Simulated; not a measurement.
# Co2P6, r2SCAN: a self-consistent calculation at fixed positions

Program: an electronic-structure code (development build), plane waves with its own PAW datasets. The cell is a known structure type with other elements put in, at an estimated volume. It was generated, and needn't be a real material.

## Input

Lengths are in Å, energies in eV and positions fractional. Keys for the starting density, mixing and convergence are left out.

```yaml
crystal:
  lattice:
    - [5.119712, 0.0, 0.0]
    - [0.0, 5.119712, 0.0]
    - [0.0, 0.0, 5.119712]
  atoms:
    - { symbol: Co, position: [0.0, 0.0, 0.0] }
    - { symbol: Co, position: [0.5, 0.5, 0.5] }
    - { symbol: P, position: [0.25, 0.0, 0.5] }
    - { symbol: P, position: [0.5, 0.75, 0.0] }
    - { symbol: P, position: [0.75, 0.0, 0.5] }
    - { symbol: P, position: [0.5, 0.25, 0.0] }
    - { symbol: P, position: [0.0, 0.5, 0.75] }
    - { symbol: P, position: [0.0, 0.5, 0.25] }
kpoints:
  mp_grid: { grid: [4, 4, 4], shift: [0.0, 0.0, 0.0] }
magnetization:
  spin_polarized: false
scf:
  occupations: { method: tetrahedron }
  lower_state_search: "off"
hamiltonian:
  pseudopotentials: { kind: paw }
  xc: r2scan
basis:
  ecutwfc: 500
```

## Result

- Free energy: -14809.5597 eV per cell, -1851.1950 eV per atom (its zero depends on the PAW datasets)
- Valence electrons: 64
- k-points at the start of the run: 10
- Spin: not polarised

Electrons near each atom are the smooth valence density's integral over a sphere (radii in Å: Co 1.39, P 1.39). The spheres may overlap, only waves up to 11 Å⁻¹ are summed, and the values aren't ionic charges.

| Atom | Electrons |
|---|---|
| Co 1 | 16.14 |
| Co 2 | 16.14 |
| P 3 | 4.14 |
| P 4 | 4.14 |
| P 5 | 4.14 |
| P 6 | 4.14 |
| P 7 | 4.14 |
| P 8 | 4.14 |

Long-wave Fourier components of the smooth valence density, as its integral over the cell times exp(-iG·r), in electrons:

| h k l | d, Å | Re | Im |
|---|---|---|---|
| 0 1 1 | 3.620 | 22.6 | 0.00 |
| 0 1 -1 | 3.620 | 22.6 | 0.00 |
| 1 0 1 | 3.620 | 22.6 | 0.00 |
| 1 0 -1 | 3.620 | 22.6 | 0.00 |
| 1 1 0 | 3.620 | 22.6 | 0.00 |
| 1 -1 0 | 3.620 | 22.6 | 0.00 |
| 0 0 2 | 2.560 | 25.1 | 0.00 |
| 0 2 0 | 2.560 | 25.1 | 0.00 |
| 2 0 0 | 2.560 | 25.1 | 0.00 |
| 0 1 2 | 2.290 | 2.78 | 0.00 |
| 0 1 -2 | 2.290 | 2.78 | 0.00 |
| 0 2 1 | 2.290 | -2.78 | 0.00 |
| 0 2 -1 | 2.290 | -2.78 | 0.00 |
| 1 0 2 | 2.290 | -2.78 | 0.00 |

This state isn't known to be the ground state.
